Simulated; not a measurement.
# Pd8As4, PBE: a self-consistent calculation at fixed positions

Program: an electronic-structure code (development build), plane waves with its own PAW datasets. The cell is disordered. It was generated, and needn't be a real material.

## Input

Lengths are in Å, energies in eV and positions fractional. Keys for the starting density, mixing and convergence are left out.

```yaml
crystal:
  lattice:
    - [5.954203, 0.387452, 0.342845]
    - [-0.227823, 6.012815, 0.112971]
    - [-0.138265, 0.41169, 5.613261]
  atoms:
    - { symbol: Pd, position: [0.124957, 0.987299, 0.338844] }
    - { symbol: Pd, position: [0.686703, 0.255726, 0.143621] }
    - { symbol: Pd, position: [0.401671, 0.929066, 0.854898] }
    - { symbol: Pd, position: [0.043263, 0.721307, 0.735073] }
    - { symbol: Pd, position: [0.781196, 0.386674, 0.671699] }
    - { symbol: Pd, position: [0.047456, 0.449712, 0.280456] }
    - { symbol: Pd, position: [0.396211, 0.269286, 0.514008] }
    - { symbol: Pd, position: [0.763829, 0.807408, 0.093596] }
    - { symbol: As, position: [0.322147, 0.361763, 0.942477] }
    - { symbol: As, position: [0.404895, 0.663431, 0.300218] }
    - { symbol: As, position: [0.021857, 0.106992, 0.911743] }
    - { symbol: As, position: [0.678828, 0.833021, 0.530678] }
kpoints:
  mp_grid: { grid: [3, 3, 3], shift: [0.0, 0.5, 0.0] }
magnetization:
  spin_polarized: false
scf:
  occupations: { method: gaussian, width: 0.0149 }
  lower_state_search: "off"
hamiltonian:
  pseudopotentials: { kind: paw }
  xc: pbe
basis:
  ecutwfc: 420
```

## Result

- Free energy: -75207.7482 eV per cell, -6267.3124 eV per atom (its zero depends on the PAW datasets)
- Energy extrapolated to zero smearing: -75207.7481 eV per cell
- Valence electrons: 204
- k-points at the start of the run: 14
- Spin: not polarised

Electrons near each atom are the smooth valence density's integral over a sphere (radii in Å: Pd 1.40, As 1.40). The spheres may overlap, only waves up to 11 Å⁻¹ are summed, and the values aren't ionic charges.

| Atom | Electrons |
|---|---|
| Pd 1 | 17.31 |
| Pd 2 | 17.33 |
| Pd 3 | 17.39 |
| Pd 4 | 17.36 |
| Pd 5 | 17.28 |
| Pd 6 | 17.35 |
| Pd 7 | 17.42 |
| Pd 8 | 17.44 |
| As 9 | 14.13 |
| As 10 | 14.18 |
| As 11 | 14.36 |
| As 12 | 14.09 |

Long-wave Fourier components of the smooth valence density, as the integral over the cell of the density times exp(-iG·r), in electrons:

| h k l | d, Å | Re | Im |
|---|---|---|---|
| 0 1 0 | 5.990 | 4.87 | -3.95 |
| 1 0 0 | 5.971 | 5.19 | -2.13 |
| 0 0 1 | 5.602 | 3.00 | -4.92 |
| 0 1 1 | 4.293 | 9.03 | 1.37 |
| 1 1 0 | 4.282 | -6.40 | 1.53 |
| 1 -1 0 | 4.177 | 4.67 | -8.26 |
| 1 0 1 | 4.159 | 4.98 | 3.94 |
| 1 0 -1 | 4.016 | 3.96 | 3.07 |
| 0 1 -1 | 3.916 | 11.9 | -10.4 |
| 1 1 1 | 3.562 | 5.11 | -5.27 |
| 1 -1 -1 | 3.414 | -21.1 | 18.6 |
| 1 -1 1 | 3.287 | 22.9 | 3.05 |
| 1 1 -1 | 3.262 | 3.78 | 7.55 |
| 0 2 0 | 2.995 | -21.7 | 36.4 |

This state isn't known to be the ground state.
